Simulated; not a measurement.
# Zr4Ge4Al2, PBE: a self-consistent calculation at fixed positions

Program: an electronic-structure code (development build), plane waves with its own PAW datasets. The cell is a known structure type with other elements put in, then strained and with its atoms displaced. It was generated, and needn't be a real material.

## Input

Lengths are in Å, energies in eV and positions fractional. Keys for the starting density, mixing and convergence are left out.

```yaml
crystal:
  lattice:
    - [6.637566, 0.049028, -0.030302]
    - [0.049028, 6.710329, 0.022683]
    - [-0.018525, 0.013867, 4.047741]
  atoms:
    - { symbol: Zr, position: [0.158642, 0.67861, 0.45464] }
    - { symbol: Zr, position: [0.345179, 0.208126, 0.497704] }
    - { symbol: Zr, position: [0.830883, 0.317876, 0.480697] }
    - { symbol: Zr, position: [0.679668, 0.82244, 0.530269] }
    - { symbol: Ge, position: [0.647588, 0.1554, 0.978407] }
    - { symbol: Ge, position: [0.854618, 0.612003, 0.995508] }
    - { symbol: Ge, position: [0.35729, 0.860524, 0.00828] }
    - { symbol: Ge, position: [0.139772, 0.346323, 0.029528] }
    - { symbol: Al, position: [0.000405, 0.011879, 0.979006] }
    - { symbol: Al, position: [0.493387, 0.499002, 0.003857] }
kpoints:
  mp_grid: { grid: [3, 3, 5], shift: [0.5, 0.0, 0.0] }
magnetization:
  spin_polarized: false
scf:
  occupations: { method: fermi_dirac }
  lower_state_search: "off"
hamiltonian:
  pseudopotentials: { kind: paw }
  xc: pbe
basis:
  ecutwfc: 420
```

## Result

- Free energy: -34994.5570 eV per cell, -3499.4557 eV per atom (its zero depends on the PAW datasets)
- Energy extrapolated to zero smearing: -34994.4617 eV per cell
- Valence electrons: 110
- k-points at the start of the run: 23
- Spin: not polarised

Electrons near each atom are the smooth valence density's integral over a sphere (radii in Å: Zr 1.40, Ge 1.40, Al 1.40). The spheres may overlap, only waves up to 11 Å⁻¹ are summed, and the values aren't ionic charges.

| Atom | Electrons |
|---|---|
| Zr 1 | 10.11 |
| Zr 2 | 10.18 |
| Zr 3 | 10.23 |
| Zr 4 | 10.06 |
| Ge 5 | 13.37 |
| Ge 6 | 13.37 |
| Ge 7 | 13.26 |
| Ge 8 | 13.46 |
| Al 9 | 2.23 |
| Al 10 | 2.33 |

Long-wave Fourier components of the smooth valence density, as its integral over the cell times exp(-iG·r), in electrons:

| h k l | d, Å | Re | Im |
|---|---|---|---|
| 0 1 0 | 6.710 | -3.22 | -4.01 |
| 1 0 0 | 6.637 | 0.72 | 1.56 |
| 1 1 0 | 4.754 | -21.2 | -0.48 |
| 1 -1 0 | 4.684 | -22.9 | -1.26 |
| 0 0 1 | 4.048 | 15.8 | -2.52 |
| 0 1 1 | 3.476 | -0.86 | 1.81 |
| 1 0 -1 | 3.470 | 5.56 | 3.06 |
| 0 1 -1 | 3.455 | 0.09 | -4.66 |
| 1 0 1 | 3.442 | -5.44 | -3.80 |
| 0 2 0 | 3.355 | -24.7 | 1.70 |
| 2 0 0 | 3.318 | -21.0 | 0.77 |
| 1 1 -1 | 3.084 | -6.93 | -5.04 |
| 1 -1 -1 | 3.080 | -12.2 | -2.86 |
| 1 1 1 | 3.079 | -8.87 | -6.09 |

This state isn't known to be the ground state.
